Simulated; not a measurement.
# Se4Nb2Au2, PBE: a self-consistent calculation at fixed positions

Program: an electronic-structure code (development build), plane waves with its own PAW datasets. The cell is a known structure type with other elements put in, then strained and with its atoms displaced. It was generated, and needn't be a real material.

## Input

Lengths are in Å, energies in eV and positions fractional. Keys for the starting density, mixing and convergence are left out.

```yaml
crystal:
  lattice:
    - [1.694767, 2.897747, 0.022969]
    - [-1.612607, 2.850312, -0.01734]
    - [0.178189, 0.014367, 15.10342]
  atoms:
    - { symbol: Se, position: [0.362923, 0.323198, 0.141921] }
    - { symbol: Se, position: [0.604173, 0.764723, 0.640666] }
    - { symbol: Se, position: [0.243761, 0.388946, 0.365775] }
    - { symbol: Se, position: [0.696507, 0.652648, 0.860737] }
    - { symbol: Nb, position: [0.981282, 0.02845, 0.244506] }
    - { symbol: Nb, position: [0.955427, 0.028052, 0.748365] }
    - { symbol: Au, position: [0.036489, 0.996292, 0.996969] }
    - { symbol: Au, position: [0.995667, 0.003067, 0.497939] }
kpoints:
  mp_grid: { grid: [6, 6, 2], shift: [0.0, 0.0, 0.5] }
magnetization:
  spin_polarized: false
scf:
  occupations: { method: fermi_dirac }
  lower_state_search: "off"
hamiltonian:
  pseudopotentials: { kind: paw }
  xc: pbe
basis:
  ecutwfc: 420
```

## Result

- Free energy: -57280.4968 eV per cell, -7160.0621 eV per atom (its zero depends on the PAW datasets)
- Energy extrapolated to zero smearing: -57280.4288 eV per cell
- Valence electrons: 128
- k-points at the start of the run: 36
- Spin: not polarised

Electrons near each atom are the smooth valence density's integral over a sphere (radii in Å: Se 1.40, Nb 1.40, Au 1.40). The spheres may overlap, only waves up to 11 Å⁻¹ are summed, and the values aren't ionic charges.

| Atom | Electrons |
|---|---|
| Se 1 | 15.42 |
| Se 2 | 15.37 |
| Se 3 | 15.24 |
| Se 4 | 15.33 |
| Nb 5 | 11.66 |
| Nb 6 | 11.72 |
| Au 7 | 17.70 |
| Au 8 | 17.75 |

Long-wave Fourier components of the smooth valence density, as its integral over the cell times exp(-iG·r), in electrons:

| h k l | d, Å | Re | Im |
|---|---|---|---|
| 0 0 1 | 15.100 | -0.17 | 0.36 |
| 0 0 2 | 7.550 | 1.37 | 0.37 |
| 0 0 3 | 5.033 | -1.58 | -0.58 |
| 0 0 4 | 3.775 | -1.75 | 5.96 |
| 0 0 5 | 3.020 | 2.83 | -0.12 |
| 1 0 0 | 2.901 | 16.8 | -1.87 |
| 1 1 0 | 2.873 | 10.6 | -0.72 |
| 1 0 1 | 2.861 | -29.3 | -2.80 |
| 1 0 -1 | 2.838 | 25.9 | 5.64 |
| 0 1 0 | 2.831 | 17.0 | 0.71 |
| 1 1 1 | 2.823 | 27.3 | -3.75 |
| 1 1 -1 | 2.822 | -22.1 | -0.34 |
| 0 1 -1 | 2.792 | 24.8 | -7.87 |
| 0 1 1 | 2.772 | -28.4 | 3.64 |

This state isn't known to be the ground state.
